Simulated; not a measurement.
# P2CeNi2, a composed functional +U: a self-consistent calculation at fixed positions

Program: an electronic-structure code (development build), plane waves with its own PAW datasets. The cell is a known structure type with other elements put in, then strained and with its atoms displaced. It was generated, and needn't be a real material.

## Input

Lengths are in Å, energies in eV and positions fractional. Keys for the starting density, mixing and convergence are left out.

```yaml
crystal:
  lattice:
    - [-0.018356, 3.9257, 0.023815]
    - [4.038812, -0.018356, -0.019771]
    - [2.033991, 1.925049, -4.804001]
  atoms:
    - { symbol: P, position: [0.319737, 0.300039, 0.316835] }
    - { symbol: P, position: [0.559262, 0.662209, 0.722108] }
    - { symbol: Ce, position: [0.024931, 0.017876, 0.000703] }
    - { symbol: Ni, position: [0.755593, 0.20888, 0.523605] }
    - { symbol: Ni, position: [0.191283, 0.687029, 0.509561] }
kpoints:
  mp_grid: { grid: [5, 5, 4], shift: [0.0, 0.0, 0.0] }
magnetization:
  spin_polarized: false
scf:
  occupations: { method: methfessel_paxton, width: 0.0531 }
hamiltonian:
  pseudopotentials: { kind: paw }
  xc: { exchange: slater, correlation: lyp }
  hubbard:
    projectors: all-electron-ortho-atomic
    sites:
      - { species: Ce, l: f, u: 5.64, j: 0.73 }
      - { species: Ni, l: d, u: 5.19, j: 0.97 }
basis:
  ecutwfc: 420
```

## Result

- Free energy: -19234.1194 eV per cell, -3846.8239 eV per atom (its zero depends on the PAW datasets)
- Energy extrapolated to zero smearing: -19234.1194 eV per cell
- Valence electrons: 58
- k-points at the start of the run: 51
- Spin: not polarised

Electrons near each atom are the smooth valence density's integral over a sphere (radii in Å: P 1.39, Ce 1.40, Ni 1.38). The spheres may overlap, only waves up to 11 Å⁻¹ are summed, and the values aren't ionic charges.

| Atom | Electrons |
|---|---|
| P 1 | 5.05 |
| P 2 | 5.07 |
| Ce 3 | 9.28 |
| Ni 4 | 18.47 |
| Ni 5 | 18.40 |

Eigenvalues of the Hubbard occupation matrices (for one spin):

- Ce 3 4f: 0.01 0.01 0.02 0.02 0.03 0.03 0.29
- Ni 4 3d: 0.85 0.89 0.90 0.92 0.95
- Ni 5 3d: 0.85 0.89 0.90 0.92 0.95

Long-wave Fourier components of the smooth valence density, as the integral over the cell of the density times exp(-iG·r), in electrons:

| h k l | d, Å | Re | Im |
|---|---|---|---|
| 0 0 1 | 4.806 | -25.9 | 3.55 |
| 0 1 1 | 3.736 | 5.57 | 0.03 |
| 0 1 0 | 3.710 | 2.02 | -1.63 |
| 1 0 0 | 3.649 | 8.41 | -1.35 |
| 1 0 1 | 3.619 | -3.46 | -2.00 |
| 1 -1 0 | 2.828 | -19.3 | 4.84 |
| 1 1 1 | 2.802 | -16.8 | -9.54 |
| 0 1 2 | 2.522 | 1.03 | -1.07 |
| 0 1 -1 | 2.498 | 5.59 | 0.42 |
| 1 0 -1 | 2.497 | 0.77 | -0.63 |
| 1 0 2 | 2.468 | 11.9 | -0.51 |
| 1 -1 -1 | 2.454 | 27.4 | -1.46 |
| 1 1 0 | 2.422 | 22.7 | 10.1 |
| 1 -1 1 | 2.421 | 24.5 | -6.62 |

This state isn't known to be the ground state. Spin polarisation was switched off, and a magnetic state may lie much lower.
